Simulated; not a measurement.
# Te2Si2Cl8, r2SCAN with spin-orbit coupling: a self-consistent calculation at fixed positions

Program: an electronic-structure code (development build), plane waves with its own PAW datasets. The cell is a known structure type with other elements put in, at an estimated volume. It was generated, and needn't be a real material.

## Input

Lengths are in Å, energies in eV and positions fractional. Keys for the starting density, mixing and convergence are left out.

```yaml
crystal:
  lattice:
    - [5.569016, 0.0, 0.0]
    - [0.0, 5.569016, 0.0]
    - [0.0, 0.0, 10.496843]
  atoms:
    - { symbol: Te, position: [0.0, 0.0, 0.5] }
    - { symbol: Te, position: [0.0, 0.0, 0.0] }
    - { symbol: Si, position: [0.0, 0.5, 0.25] }
    - { symbol: Si, position: [0.5, 0.0, 0.75] }
    - { symbol: Cl, position: [0.2329, 0.26724, 0.37595] }
    - { symbol: Cl, position: [0.26724, 0.7671, 0.62405] }
    - { symbol: Cl, position: [0.7671, 0.73276, 0.37595] }
    - { symbol: Cl, position: [0.73276, 0.2329, 0.62405] }
    - { symbol: Cl, position: [0.2329, 0.73276, 0.12405] }
    - { symbol: Cl, position: [0.26724, 0.2329, 0.87595] }
    - { symbol: Cl, position: [0.7671, 0.26724, 0.12405] }
    - { symbol: Cl, position: [0.73276, 0.7671, 0.87595] }
kpoints:
  mp_grid: { grid: [3, 3, 2], shift: [0.0, 0.0, 0.5] }
magnetization:
  noncollinear: true
  spin_orbit: true
scf:
  occupations: { method: fermi_dirac }
hamiltonian:
  pseudopotentials: { kind: paw_fr }
  xc: r2scan
basis:
  ecutwfc: 500
```

## Result

- Free energy: -23904.4142 eV per cell, -1992.0345 eV per atom (its zero depends on the PAW datasets)
- Energy extrapolated to zero smearing: -23904.2800 eV per cell
- Valence electrons: 96
- k-points at the start of the run: 3
- Spin: spinor wavefunctions, with every site's spin moment under 0.01 μB

Electrons near each atom are the smooth valence density's integral over a sphere (radii in Å: Te 1.40, Si 1.40, Cl 1.28). The spheres may overlap, only waves up to 11 Å⁻¹ are summed, and the values aren't ionic charges.

| Atom | Electrons |
|---|---|
| Te 1 | 14.32 |
| Te 2 | 14.32 |
| Si 3 | 3.43 |
| Si 4 | 3.43 |
| Cl 5 | 6.34 |
| Cl 6 | 6.34 |
| Cl 7 | 6.34 |
| Cl 8 | 6.34 |
| Cl 9 | 6.34 |
| Cl 10 | 6.34 |
| Cl 11 | 6.34 |
| Cl 12 | 6.34 |

Long-wave Fourier components of the smooth valence density, as its integral over the cell times exp(-iG·r), in electrons:

| h k l | d, Å | Re | Im |
|---|---|---|---|
| 0 1 0 | 5.569 | 26.3 | 0.00 |
| 1 0 0 | 5.569 | 26.3 | 0.00 |
| 0 0 2 | 5.248 | 21.4 | 0.00 |
| 0 1 1 | 4.920 | 0.00 | 7.87 |
| 0 1 -1 | 4.920 | 0.00 | -7.87 |
| 1 0 1 | 4.920 | 0.00 | -7.87 |
| 1 0 -1 | 4.920 | 0.00 | 7.87 |
| 1 1 0 | 3.938 | 18.7 | 0.00 |
| 1 -1 0 | 3.938 | 18.7 | 0.00 |
| 0 1 2 | 3.820 | 22.2 | 0.00 |
| 0 1 -2 | 3.820 | 22.2 | 0.00 |
| 1 0 2 | 3.820 | 22.2 | 0.00 |
| 1 0 -2 | 3.820 | 22.2 | 0.00 |
| 1 1 2 | 3.150 | 21.7 | -29.4 |

A later search on this cell and these settings reached a state 8.6 meV per atom lower, so the state above isn't the ground state.
